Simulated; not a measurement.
# Br4Cd2, PBE: a self-consistent calculation at fixed positions

Program: an electronic-structure code (development build), plane waves with its own PAW datasets. The cell is a slab in vacuum. It was generated, and needn't be a real material.

## Input

Lengths are in Å, energies in eV and positions fractional. Keys for the starting density, mixing and convergence are left out.

```yaml
crystal:
  lattice:
    - [12.924973, 0.0, 0.0]
    - [-0.063376, 4.246077, 0.0]
    - [0.0, 0.0, 16.69241842]
  atoms:
    - { symbol: Br, position: [0.986489, 0.535131, 0.49328815] }
    - { symbol: Br, position: [0.477806, 0.125117, 0.56553241] }
    - { symbol: Cd, position: [0.349962, 0.633047, 0.49944775] }
    - { symbol: Cd, position: [0.857027, 0.108169, 0.56695073] }
    - { symbol: Br, position: [0.250712, 0.154794, 0.44127368] }
    - { symbol: Br, position: [0.758391, 0.028524, 0.43304927] }
kpoints:
  mp_grid: { grid: [2, 4, 1], shift: [0.5, 0.0, 0.0] }
magnetization:
  spin_polarized: false
scf:
  occupations: { method: fermi_dirac }
hamiltonian:
  pseudopotentials: { kind: paw }
  xc: pbe
basis:
  ecutwfc: 420
efield:
  axis: 3
  dipole_correction: true
  amplitude: 0.006
```

## Result

- Free energy: -27643.8791 eV per cell, -4607.3132 eV per atom (its zero depends on the PAW datasets)
- Energy extrapolated to zero smearing: -27643.8534 eV per cell
- Valence electrons: 68
- k-points at the start of the run: 4
- Spin: not polarised

Electrons near each atom are the smooth valence density's integral over a sphere (radii in Å: Br 1.40, Cd 1.40). The spheres may overlap, only waves up to 11 Å⁻¹ are summed, and the values aren't ionic charges.

| Atom | Electrons |
|---|---|
| Br 1 | 5.94 |
| Br 2 | 5.99 |
| Cd 3 | 18.50 |
| Cd 4 | 18.49 |
| Br 5 | 6.05 |
| Br 6 | 5.96 |

Long-wave Fourier components of the smooth valence density, as its integral over the cell times exp(-iG·r), in electrons:

| h k l | d, Å | Re | Im |
|---|---|---|---|
| 0 0 1 | 16.692 | -63.3 | 5.02 |
| 1 0 0 | 12.924 | 0.98 | -0.89 |
| 1 0 1 | 10.219 | -5.77 | 3.92 |
| 1 0 -1 | 10.219 | 4.81 | 0.41 |
| 0 0 2 | 8.346 | 50.6 | -8.90 |
| 1 0 2 | 7.011 | 8.48 | -8.91 |
| 1 0 -2 | 7.011 | -10.4 | -2.24 |
| 2 0 0 | 6.462 | -9.67 | 37.7 |
| 2 0 1 | 6.026 | 1.62 | -30.6 |
| 2 0 -1 | 6.026 | 16.0 | -40.3 |
| 0 0 3 | 5.564 | -34.2 | 10.8 |
| 1 0 3 | 5.111 | -8.45 | 14.5 |
| 1 0 -3 | 5.111 | 14.8 | 5.59 |
| 2 0 2 | 5.109 | 6.05 | 21.5 |

This state isn't known to be the ground state.
